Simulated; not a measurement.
# Ir2CB2Ce, PBE: a self-consistent calculation at fixed positions

Program: an electronic-structure code (development build), plane waves with its own PAW datasets. The cell is strained, with displaced atoms. It was generated, and needn't be a real material.

## Input

Lengths are in Å, energies in eV and positions fractional. Keys for the starting density, mixing and convergence are left out.

```yaml
crystal:
  lattice:
    - [0.001386, 3.753984, -0.004366]
    - [3.743048, 0.001386, -0.000596]
    - [1.873019, 1.883559, -5.02936]
  atoms:
    - { symbol: Ir, position: [0.774478, 0.227702, 0.474096] }
    - { symbol: Ir, position: [0.276952, 0.743802, 0.508693] }
    - { symbol: C, position: [0.988888, 0.99626, 0.038616] }
    - { symbol: B, position: [0.145737, 0.12422, 0.698755] }
    - { symbol: B, position: [0.813468, 0.838811, 0.274802] }
    - { symbol: Ce, position: [0.529137, 0.479459, 0.009167] }
kpoints:
  mp_grid: { grid: [5, 5, 4], shift: [0.5, 0.0, 0.0] }
magnetization:
  spin_polarized: false
scf:
  occupations: { method: fermi_dirac }
  lower_state_search: "off"
hamiltonian:
  pseudopotentials: { kind: paw }
  xc: pbe
basis:
  ecutwfc: 420
```

## Result

- Free energy: -31009.2407 eV per cell, -5168.2068 eV per atom (its zero depends on the PAW datasets)
- Energy extrapolated to zero smearing: -31009.1773 eV per cell
- Valence electrons: 56
- k-points at the start of the run: 51
- Spin: not polarised

Electrons near each atom are the smooth valence density's integral over a sphere (radii in Å: Ir 1.40, C 1.06, B 1.15, Ce 1.40). The spheres may overlap, only waves up to 11 Å⁻¹ are summed, and the values aren't ionic charges.

| Atom | Electrons |
|---|---|
| Ir 1 | 16.60 |
| Ir 2 | 16.69 |
| C 3 | 4.44 |
| B 4 | 3.42 |
| B 5 | 4.56 |
| Ce 6 | 9.48 |

Long-wave Fourier components of the smooth valence density, as its integral over the cell times exp(-iG·r), in electrons:

| h k l | d, Å | Re | Im |
|---|---|---|---|
| 0 0 1 | 5.027 | -17.2 | -2.89 |
| 1 0 1 | 3.519 | 2.23 | 1.11 |
| 1 0 0 | 3.514 | -1.40 | 1.58 |
| 0 1 1 | 3.508 | -4.57 | -1.18 |
| 0 1 0 | 3.507 | 0.34 | -0.29 |
| 1 1 1 | 2.652 | -9.33 | 0.41 |
| 1 -1 0 | 2.650 | -9.03 | 3.38 |
| 0 0 2 | 2.513 | 18.8 | 0.02 |
| 1 0 2 | 2.503 | -6.38 | -0.28 |
| 0 1 2 | 2.497 | 1.11 | -0.71 |
| 1 0 -1 | 2.497 | -4.71 | 1.36 |
| 0 1 -1 | 2.496 | -2.05 | 0.01 |
| 1 1 2 | 2.347 | 18.3 | -0.85 |
| 1 -1 1 | 2.345 | 18.5 | -4.34 |

This state isn't known to be the ground state.
